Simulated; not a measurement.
# Sb4V2O10, r2SCAN: a self-consistent calculation at fixed positions

Program: an electronic-structure code (development build), plane waves with its own PAW datasets. The cell is strained, with displaced atoms. It was generated, and needn't be a real material.

## Input

Lengths are in Å, energies in eV and positions fractional. Keys for the starting density, mixing and convergence are left out.

```yaml
crystal:
  lattice:
    - [-0.034638, 4.924763, -0.030581]
    - [9.075032, -2.527392, 0.095534]
    - [0.4483, 0.031386, -5.475361]
  atoms:
    - { symbol: Sb, position: [0.909995, 0.329757, 0.849144] }
    - { symbol: Sb, position: [0.557938, 0.679336, 0.635053] }
    - { symbol: Sb, position: [0.121596, 0.673958, 0.115999] }
    - { symbol: Sb, position: [0.44641, 0.316373, 0.365746] }
    - { symbol: V, position: [0.388759, 0.011521, 0.757628] }
    - { symbol: V, position: [0.613917, 0.006545, 0.229096] }
    - { symbol: O, position: [0.03918, 0.00478, 0.751467] }
    - { symbol: O, position: [0.95975, 0.998991, 0.246054] }
    - { symbol: O, position: [0.594685, 0.127548, 0.973463] }
    - { symbol: O, position: [0.443415, 0.870979, 0.513739] }
    - { symbol: O, position: [0.400801, 0.860837, 0.012738] }
    - { symbol: O, position: [0.58958, 0.145993, 0.479642] }
    - { symbol: O, position: [0.62985, 0.413288, 0.660924] }
    - { symbol: O, position: [0.222718, 0.583337, 0.857274] }
    - { symbol: O, position: [0.388826, 0.582532, 0.36035] }
    - { symbol: O, position: [0.774156, 0.401581, 0.149624] }
kpoints:
  mp_grid: { grid: [4, 2, 4], shift: [0.5, 0.0, 0.5] }
magnetization:
  spin_polarized: false
scf:
  occupations: { method: gaussian, width: 0.1306 }
  lower_state_search: "off"
hamiltonian:
  pseudopotentials: { kind: paw }
  xc: r2scan
basis:
  ecutwfc: 500
```

## Result

- Free energy: -37517.3283 eV per cell, -2344.8330 eV per atom (its zero depends on the PAW datasets)
- Energy extrapolated to zero smearing: -37517.3158 eV per cell
- Valence electrons: 146
- k-points at the start of the run: 16
- Spin: not polarised

Electrons near each atom are the smooth valence density's integral over a sphere (radii in Å: Sb 1.40, V 1.40, O 0.95). The spheres may overlap, only waves up to 11 Å⁻¹ are summed, and the values aren't ionic charges.

| Atom | Electrons |
|---|---|
| Sb 1 | 13.12 |
| Sb 2 | 13.33 |
| Sb 3 | 13.46 |
| Sb 4 | 13.36 |
| V 5 | 13.69 |
| V 6 | 13.68 |
| O 7 | 5.61 |
| O 8 | 5.59 |
| O 9 | 5.91 |
| O 10 | 5.75 |
| O 11 | 5.84 |
| O 12 | 5.80 |
| O 13 | 5.74 |
| O 14 | 5.87 |
| O 15 | 5.75 |
| O 16 | 5.80 |

Long-wave Fourier components of the smooth valence density, as its integral over the cell times exp(-iG·r), in electrons:

| h k l | d, Å | Re | Im |
|---|---|---|---|
| 0 1 0 | 9.033 | 7.02 | -2.23 |
| 0 0 1 | 5.479 | 2.30 | 2.39 |
| 0 1 1 | 4.844 | 1.11 | 0.81 |
| 1 -1 0 | 4.769 | -34.2 | 1.57 |
| 1 0 0 | 4.733 | -33.2 | 0.08 |
| 0 1 -1 | 4.540 | 1.57 | 3.19 |
| 0 2 0 | 4.517 | 10.5 | -1.93 |
| 1 -2 0 | 3.841 | 8.82 | -2.29 |
| 1 1 0 | 3.784 | 10.4 | 0.54 |
| 1 0 1 | 3.638 | 29.9 | -0.95 |
| 0 2 1 | 3.617 | 3.47 | -0.32 |
| 1 -1 -1 | 3.610 | -28.0 | 0.93 |
| 1 -1 1 | 3.584 | -29.0 | 0.51 |
| 1 0 -1 | 3.528 | 24.6 | -4.35 |

This state isn't known to be the ground state.
